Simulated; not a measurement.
# Th2Si2O8, r2SCAN: a self-consistent calculation at fixed positions

Program: an electronic-structure code (development build), plane waves with its own PAW datasets. The cell is strained, with displaced atoms. It was generated, and needn't be a real material.

## Input

Lengths are in Å, energies in eV and positions fractional. Keys for the starting density, mixing and convergence are left out.

```yaml
crystal:
  lattice:
    - [-3.392549, 3.555921, 3.045352]
    - [3.439384, -3.741918, 3.308176]
    - [3.297544, 3.646912, -3.255308]
  atoms:
    - { symbol: Th, position: [0.006158, 0.001538, 0.007037] }
    - { symbol: Th, position: [0.743712, 0.249043, 0.492759] }
    - { symbol: Si, position: [0.50163, 0.498041, 0.99679] }
    - { symbol: Si, position: [0.256332, 0.747309, 0.504351] }
    - { symbol: O, position: [0.514057, 0.351927, 0.165815] }
    - { symbol: O, position: [0.09627, 0.423256, 0.327677] }
    - { symbol: O, position: [0.17883, 0.341424, 0.830005] }
    - { symbol: O, position: [0.099141, 0.762895, 0.664086] }
    - { symbol: O, position: [0.232352, 0.896419, 0.327149] }
    - { symbol: O, position: [0.657035, 0.489211, 0.837312] }
    - { symbol: O, position: [0.566362, 0.904114, 0.663162] }
    - { symbol: O, position: [0.655656, 0.819813, 0.168316] }
kpoints:
  mp_grid: { grid: [4, 4, 4], shift: [0.0, 0.0, 0.5] }
magnetization:
  spin_polarized: false
scf:
  occupations: { method: fermi_dirac }
  lower_state_search: "off"
hamiltonian:
  pseudopotentials: { kind: paw }
  xc: r2scan
basis:
  ecutwfc: 500
```

## Result

- Free energy: -32334.2860 eV per cell, -2694.5238 eV per atom (its zero depends on the PAW datasets)
- Energy extrapolated to zero smearing: -32334.2860 eV per cell
- Valence electrons: 80
- k-points at the start of the run: 32
- Spin: not polarised

Electrons near each atom are the smooth valence density's integral over a sphere (radii in Å: Th 1.40, Si 1.40, O 0.95). The spheres may overlap, only waves up to 11 Å⁻¹ are summed, and the values aren't ionic charges.

| Atom | Electrons |
|---|---|
| Th 1 | 8.50 |
| Th 2 | 8.48 |
| Si 3 | 9.78 |
| Si 4 | 9.73 |
| O 5 | 5.94 |
| O 6 | 6.02 |
| O 7 | 5.96 |
| O 8 | 6.05 |
| O 9 | 5.89 |
| O 10 | 6.07 |
| O 11 | 6.02 |
| O 12 | 6.02 |

Long-wave Fourier components of the smooth valence density, as its integral over the cell times exp(-iG·r), in electrons:

| h k l | d, Å | Re | Im |
|---|---|---|---|
| 1 -1 0 | 4.982 | 0.21 | -0.30 |
| 0 1 -1 | 4.901 | 0.02 | 0.12 |
| 0 0 1 | 4.852 | 0.18 | -0.85 |
| 0 1 0 | 4.651 | 0.00 | -0.04 |
| 1 0 0 | 4.627 | -0.10 | -0.28 |
| 1 0 -1 | 4.586 | -0.02 | 0.31 |
| 1 -1 1 | 3.596 | 23.5 | -0.68 |
| 1 -1 -1 | 3.367 | 21.6 | -0.17 |
| 1 1 -1 | 3.172 | -0.17 | 0.04 |
| 1 -2 1 | 2.933 | -5.05 | -4.53 |
| 0 1 -2 | 2.863 | -5.13 | 5.06 |
| 1 -2 0 | 2.814 | -5.32 | 5.19 |
| 2 -1 0 | 2.797 | -3.92 | 4.42 |
| 1 0 1 | 2.764 | -3.98 | 4.17 |

This state isn't known to be the ground state.
